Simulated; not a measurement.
# YSbNi, PBEsol: a self-consistent calculation at fixed positions

Program: an electronic-structure code (development build), plane waves with its own PAW datasets. The cell is strained, with displaced atoms. It was generated, and needn't be a real material.

## Input

Lengths are in Å, energies in eV and positions fractional. Keys for the starting density, mixing and convergence are left out.

```yaml
crystal:
  lattice:
    - [0.081784, 3.147428, 3.101049]
    - [3.198045, 0.062127, 3.120706]
    - [3.217596, 3.186636, 0.042576]
  atoms:
    - { symbol: "Y", position: [0.476876, 0.510397, 0.503771] }
    - { symbol: Sb, position: [0.007388, 0.004022, 0.005368] }
    - { symbol: Ni, position: [0.257326, 0.252497, 0.229012] }
kpoints:
  mp_grid: { grid: [5, 5, 5], shift: [0.0, 0.0, 0.5] }
magnetization:
  spin_polarized: false
scf:
  occupations: { method: fermi_dirac, width: 0.0285 }
  lower_state_search: "off"
hamiltonian:
  pseudopotentials: { kind: paw }
  xc: pbesol
basis:
  ecutwfc: 420
```

## Result

- Free energy: -16010.8798 eV per cell, -5336.9599 eV per atom (its zero depends on the PAW datasets)
- Energy extrapolated to zero smearing: -16010.8798 eV per cell
- Valence electrons: 44
- k-points at the start of the run: 63
- Spin: not polarised

Electrons near each atom are the smooth valence density's integral over a sphere (radii in Å: Y 1.40, Sb 1.40, Ni 1.38). The spheres may overlap, only waves up to 11 Å⁻¹ are summed, and the values aren't ionic charges.

| Atom | Electrons |
|---|---|
| Y 1 | 9.07 |
| Sb 2 | 13.29 |
| Ni 3 | 17.87 |

Long-wave Fourier components of the smooth valence density, as the integral over the cell of the density times exp(-iG·r), in electrons:

| h k l | d, Å | Re | Im |
|---|---|---|---|
| 1 1 1 | 3.686 | 2.76 | 13.4 |
| 0 0 1 | 3.619 | 5.79 | -14.9 |
| 0 1 0 | 3.591 | 3.61 | -14.6 |
| 1 0 0 | 3.561 | 3.18 | -16.1 |
| 0 1 1 | 3.165 | 0.94 | -2.68 |
| 1 0 1 | 3.135 | 0.79 | -1.27 |
| 1 1 0 | 3.089 | 0.68 | 0.63 |
| 1 1 2 | 2.264 | 21.5 | 1.51 |
| 1 2 1 | 2.233 | 21.4 | -0.26 |
| 2 1 1 | 2.208 | 21.1 | -0.03 |
| 0 1 -1 | 2.193 | 20.9 | -1.74 |
| 1 -1 0 | 2.192 | 21.0 | 0.22 |
| 1 0 -1 | 2.189 | 20.8 | -1.51 |
| 1 2 2 | 1.932 | 4.76 | -10.7 |

This state isn't known to be the ground state. Spin polarisation was switched off, and a magnetic state may lie much lower.
